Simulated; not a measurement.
# Fe2Br4, PBE: a self-consistent calculation at fixed positions

Program: an electronic-structure code (development build), plane waves with its own PAW datasets. The cell is strained, with displaced atoms. It was generated, and needn't be a real material.

## Input

Lengths are in Å, energies in eV and positions fractional. Keys for the starting density, mixing and convergence are left out.

```yaml
crystal:
  lattice:
    - [5.713281, 3.238682, 0.007994]
    - [-1.913382, 3.254193, 0.005629]
    - [0.00195, 0.01185, 6.298417]
  atoms:
    - { symbol: Fe, position: [0.999522, 0.956756, 0.989327] }
    - { symbol: Fe, position: [0.486527, 0.504475, 0.998062] }
    - { symbol: Br, position: [0.155489, 0.49045, 0.251447] }
    - { symbol: Br, position: [0.647636, 0.040881, 0.266914] }
    - { symbol: Br, position: [0.34828, 0.02718, 0.757776] }
    - { symbol: Br, position: [0.821144, 0.467047, 0.744926] }
kpoints:
  mp_grid: { grid: [3, 5, 3], shift: [0.5, 0.0, 0.5] }
magnetization:
  spin_polarized: false
scf:
  occupations: { method: gaussian, width: 0.1625 }
  lower_state_search: "off"
hamiltonian:
  pseudopotentials: { kind: paw }
  xc: pbe
basis:
  ecutwfc: 420
```

## Result

- Free energy: -20092.7577 eV per cell, -3348.7929 eV per atom (its zero depends on the PAW datasets)
- Energy extrapolated to zero smearing: -20092.7263 eV per cell
- Valence electrons: 60
- k-points at the start of the run: 23
- Spin: not polarised

Electrons near each atom are the smooth valence density's integral over a sphere (radii in Å: Fe 1.40, Br 1.40). The spheres may overlap, only waves up to 11 Å⁻¹ are summed, and the values aren't ionic charges.

| Atom | Electrons |
|---|---|
| Fe 1 | 15.03 |
| Fe 2 | 15.15 |
| Br 3 | 5.99 |
| Br 4 | 5.98 |
| Br 5 | 6.02 |
| Br 6 | 5.99 |

Long-wave Fourier components of the smooth valence density, as the integral over the cell of the density times exp(-iG·r), in electrons:

| h k l | d, Å | Re | Im |
|---|---|---|---|
| 1 0 0 | 6.567 | -1.04 | -0.84 |
| 0 0 1 | 6.298 | 28.6 | 1.13 |
| 1 0 1 | 4.551 | -0.46 | -1.55 |
| 1 0 -1 | 4.540 | 0.64 | -2.06 |
| 0 1 0 | 3.775 | -0.56 | 1.03 |
| 1 -1 0 | 3.295 | 15.7 | -2.55 |
| 2 0 0 | 3.283 | 18.4 | 1.54 |
| 1 1 0 | 3.250 | 17.0 | 4.06 |
| 0 1 1 | 3.242 | -0.55 | 4.28 |
| 0 1 -1 | 3.233 | -0.50 | 2.81 |
| 0 0 2 | 3.149 | 11.1 | 2.72 |
| 1 -1 -1 | 2.921 | 13.4 | -3.56 |
| 1 -1 1 | 2.918 | 30.7 | -0.41 |
| 2 0 1 | 2.914 | 12.6 | 2.40 |

This state isn't known to be the ground state. Spin polarisation was switched off, and a magnetic state may lie much lower.
